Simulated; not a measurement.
# As4In4Sr2, a composed functional: a self-consistent calculation at fixed positions

Program: an electronic-structure code (development build), plane waves with its own PAW datasets. The cell is a crystal's, with a point defect. It was generated, and needn't be a real material.

## Input

Lengths are in Å, energies in eV and positions fractional. Keys for the starting density, mixing and convergence are left out.

```yaml
crystal:
  lattice:
    - [2.102876, 3.641987, 0.012153]
    - [-2.096037, 3.638039, 0.003339]
    - [0.037809, 0.038364, 17.845237]
  atoms:
    - { symbol: As, position: [0.361791, 0.350368, 0.171143] }
    - { symbol: In, position: [0.696428, 0.64137, 0.663726] }
    - { symbol: In, position: [0.314824, 0.266851, 0.333691] }
    - { symbol: In, position: [0.685583, 0.686045, 0.83506] }
    - { symbol: Sr, position: [0.053548, 0.972914, 0.993835] }
    - { symbol: Sr, position: [0.061629, 0.944318, 0.500433] }
    - { symbol: As, position: [0.384828, 0.321618, 0.585485] }
    - { symbol: As, position: [0.660287, 0.741675, 0.105758] }
    - { symbol: As, position: [0.407916, 0.249433, 0.889583] }
    - { symbol: In, position: [0.65985, 0.720459, 0.386035] }
kpoints:
  mp_grid: { grid: [5, 5, 1], shift: [0.0, 0.5, 0.5] }
magnetization:
  spin_polarized: false
scf:
  occupations: { method: fermi_dirac }
  lower_state_search: "off"
hamiltonian:
  pseudopotentials: { kind: paw }
  xc: { exchange: r2scan, correlation: pbesol }
basis:
  ecutwfc: 500
```

## Result

- Free energy: -49088.3751 eV per cell, -4908.8375 eV per atom (its zero depends on the PAW datasets)
- Energy extrapolated to zero smearing: -49088.3120 eV per cell
- Valence electrons: 132
- k-points at the start of the run: 13
- Spin: not polarised

Electrons near each atom are the smooth valence density's integral over a sphere (radii in Å: As 1.40, In 1.40, Sr 1.40). The spheres may overlap, only waves up to 11 Å⁻¹ are summed, and the values aren't ionic charges.

| Atom | Electrons |
|---|---|
| As 1 | 13.80 |
| In 2 | 11.34 |
| In 3 | 11.79 |
| In 4 | 11.57 |
| Sr 5 | 8.08 |
| Sr 6 | 8.20 |
| As 7 | 14.27 |
| As 8 | 14.07 |
| As 9 | 14.45 |
| In 10 | 11.97 |

Long-wave Fourier components of the smooth valence density, as the integral over the cell of the density times exp(-iG·r), in electrons:

| h k l | d, Å | Re | Im |
|---|---|---|---|
| 0 0 1 | 17.845 | 1.18 | -2.24 |
| 0 0 2 | 8.922 | 7.03 | -1.24 |
| 0 0 3 | 5.948 | -7.73 | 6.52 |
| 0 0 4 | 4.461 | -46.1 | -5.44 |
| 1 0 0 | 3.640 | -35.4 | -0.99 |
| 1 1 0 | 3.640 | -34.8 | 8.18 |
| 0 1 0 | 3.634 | -12.7 | -1.68 |
| 1 0 1 | 3.571 | -12.7 | 4.06 |
| 1 1 1 | 3.570 | 2.56 | 4.51 |
| 0 0 5 | 3.569 | -0.96 | 9.00 |
| 1 1 -1 | 3.564 | -8.19 | -4.00 |
| 1 0 -1 | 3.563 | 6.55 | 3.17 |
| 0 1 -1 | 3.562 | 6.65 | 4.00 |
| 0 1 1 | 3.560 | 0.74 | 0.06 |

This state isn't known to be the ground state.
